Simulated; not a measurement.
# C4La2B4, a composed functional: a self-consistent calculation at fixed positions

Program: an electronic-structure code (development build), plane waves with its own PAW datasets. The cell is a slab in vacuum. It was generated, and needn't be a real material.

## Input

Lengths are in Å, energies in eV and positions fractional. Keys for the starting density, mixing and convergence are left out.

```yaml
crystal:
  lattice:
    - [3.963878, 0.0, 0.0]
    - [0.182916, 7.922378, 0.0]
    - [0.0, 0.0, 14.502205]
  atoms:
    - { symbol: C, position: [0.510404, 0.245775, 0.06496] }
    - { symbol: C, position: [0.850348, 0.754686, 0.150472] }
    - { symbol: C, position: [0.512964, 0.247439, 0.238876] }
    - { symbol: C, position: [0.176137, 0.746442, 0.14998] }
    - { symbol: La, position: [0.993763, 0.001784, 0.02054] }
    - { symbol: La, position: [0.029018, 0.49797, 0.025392] }
    - { symbol: B, position: [0.226665, 0.247669, 0.157667] }
    - { symbol: B, position: [0.510636, 0.742903, 0.081863] }
    - { symbol: B, position: [0.791854, 0.240157, 0.152006] }
    - { symbol: B, position: [0.511954, 0.74798, 0.222686] }
kpoints:
  mp_grid: { grid: [5, 3, 1], shift: [0.5, 0.0, 0.0] }
magnetization:
  spin_polarized: false
scf:
  occupations: { method: fermi_dirac }
  lower_state_search: "off"
hamiltonian:
  pseudopotentials: { kind: paw }
  xc: { exchange: pbe, correlation: lyp }
basis:
  ecutwfc: 420
```

## Result

- Free energy: -14109.4218 eV per cell, -1410.9422 eV per atom (its zero depends on the PAW datasets)
- Energy extrapolated to zero smearing: -14109.3125 eV per cell
- Valence electrons: 50
- k-points at the start of the run: 8
- Spin: not polarised

Electrons near each atom are the smooth valence density's integral over a sphere (radii in Å: C 1.06, La 1.40, B 1.15). The spheres may overlap, only waves up to 11 Å⁻¹ are summed, and the values aren't ionic charges.

| Atom | Electrons |
|---|---|
| C 1 | 3.74 |
| C 2 | 4.45 |
| C 3 | 3.54 |
| C 4 | 4.48 |
| La 5 | 8.19 |
| La 6 | 8.19 |
| B 7 | 3.17 |
| B 8 | 3.11 |
| B 9 | 3.21 |
| B 10 | 2.67 |

Long-wave Fourier components of the smooth valence density, as its integral over the cell times exp(-iG·r), in electrons:

| h k l | d, Å | Re | Im |
|---|---|---|---|
| 0 0 1 | 14.502 | 35.1 | -24.1 |
| 0 1 0 | 7.922 | 0.23 | -0.42 |
| 0 0 2 | 7.251 | 10.8 | -23.2 |
| 0 1 1 | 6.953 | 0.31 | 0.26 |
| 0 1 -1 | 6.953 | -0.02 | 0.12 |
| 0 1 2 | 5.349 | 1.85 | -0.18 |
| 0 1 -2 | 5.349 | -1.77 | -0.73 |
| 0 0 3 | 4.834 | 2.30 | -9.54 |
| 0 1 3 | 4.127 | 1.38 | -2.78 |
| 0 1 -3 | 4.127 | -1.21 | -3.80 |
| 1 0 0 | 3.963 | 5.51 | -0.41 |
| 0 2 0 | 3.961 | -7.93 | -0.73 |
| 1 0 1 | 3.823 | 8.12 | 1.13 |
| 1 0 -1 | 3.823 | 7.94 | -2.27 |

This state isn't known to be the ground state.
